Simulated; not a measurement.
# Cs4B2As4, a composed functional: a self-consistent calculation at fixed positions

Program: an electronic-structure code (development build), plane waves with its own PAW datasets. The cell is a known structure type with other elements put in, at an estimated volume, with no exact symmetry. It was generated, and needn't be a real material.

## Input

Lengths are in Å, energies in eV and positions fractional. Keys for the starting density, mixing and convergence are left out.

```yaml
crystal:
  lattice:
    - [0.00429017, -0.00421919, 6.87682189]
    - [6.9104578, -3.6982471, 3.44499323]
    - [6.8969576, 3.68097995, -3.43635915]
  atoms:
    - { symbol: Cs, position: [0.367963, 0.980384, 0.702452] }
    - { symbol: Cs, position: [0.681627, 0.967068, 0.320954] }
    - { symbol: Cs, position: [0.18098, 0.709001, 0.043497] }
    - { symbol: Cs, position: [0.828909, 0.301595, 0.978289] }
    - { symbol: B, position: [0.255082, 0.501362, 0.532602] }
    - { symbol: B, position: [0.792631, 0.479439, 0.520571] }
    - { symbol: As, position: [0.337754, 0.767306, 0.432315] }
    - { symbol: As, position: [0.645218, 0.241979, 0.592633] }
    - { symbol: As, position: [0.187676, 0.436593, 0.735612] }
    - { symbol: As, position: [0.849741, 0.571808, 0.246716] }
kpoints:
  mp_grid: { grid: [4, 3, 3], shift: [0.5, 0.5, 0.0] }
magnetization:
  spin_polarized: false
scf:
  occupations: { method: fermi_dirac }
  lower_state_search: "off"
hamiltonian:
  pseudopotentials: { kind: paw }
  xc:
    exchange: { pbe: { weight: 1.0, kappa: 0.985, mu: 0.2573 } }
    correlation: pbe
basis:
  ecutwfc: 420
```

## Result

- Free energy: -42667.9444 eV per cell, -4266.7944 eV per atom (its zero depends on the PAW datasets)
- Energy extrapolated to zero smearing: -42667.8155 eV per cell
- Valence electrons: 102
- k-points at the start of the run: 18
- Spin: not polarised

Electrons near each atom are the smooth valence density's integral over a sphere (radii in Å: Cs 1.40, B 1.15, As 1.40). The spheres may overlap, only waves up to 11 Å⁻¹ are summed, and the values aren't ionic charges.

| Atom | Electrons |
|---|---|
| Cs 1 | 6.70 |
| Cs 2 | 6.71 |
| Cs 3 | 6.71 |
| Cs 4 | 6.71 |
| B 5 | 2.53 |
| B 6 | 2.18 |
| As 7 | 13.84 |
| As 8 | 13.83 |
| As 9 | 14.15 |
| As 10 | 13.84 |

Long-wave Fourier components of the smooth valence density, as its integral over the cell times exp(-iG·r), in electrons:

| h k l | d, Å | Re | Im |
|---|---|---|---|
| 0 1 1 | 6.904 | 23.0 | -1.71 |
| 0 1 0 | 6.512 | -18.3 | 2.70 |
| 0 0 1 | 6.498 | -21.5 | 2.05 |
| 1 1 0 | 6.159 | 1.07 | 2.93 |
| 1 0 -1 | 6.152 | 0.19 | 8.30 |
| 1 1 -1 | 5.033 | 6.92 | -4.59 |
| 1 0 0 | 5.027 | -2.80 | -1.47 |
| 1 2 0 | 4.072 | 25.4 | -4.22 |
| 1 -1 -1 | 4.065 | 22.1 | -0.75 |
| 1 1 1 | 4.062 | -19.6 | 0.82 |
| 1 0 -2 | 4.062 | -16.0 | -1.84 |
| 0 2 1 | 3.909 | -10.5 | -2.36 |
| 0 1 2 | 3.900 | -7.00 | 5.87 |
| 1 2 1 | 3.827 | 0.27 | 1.94 |

This state isn't known to be the ground state.
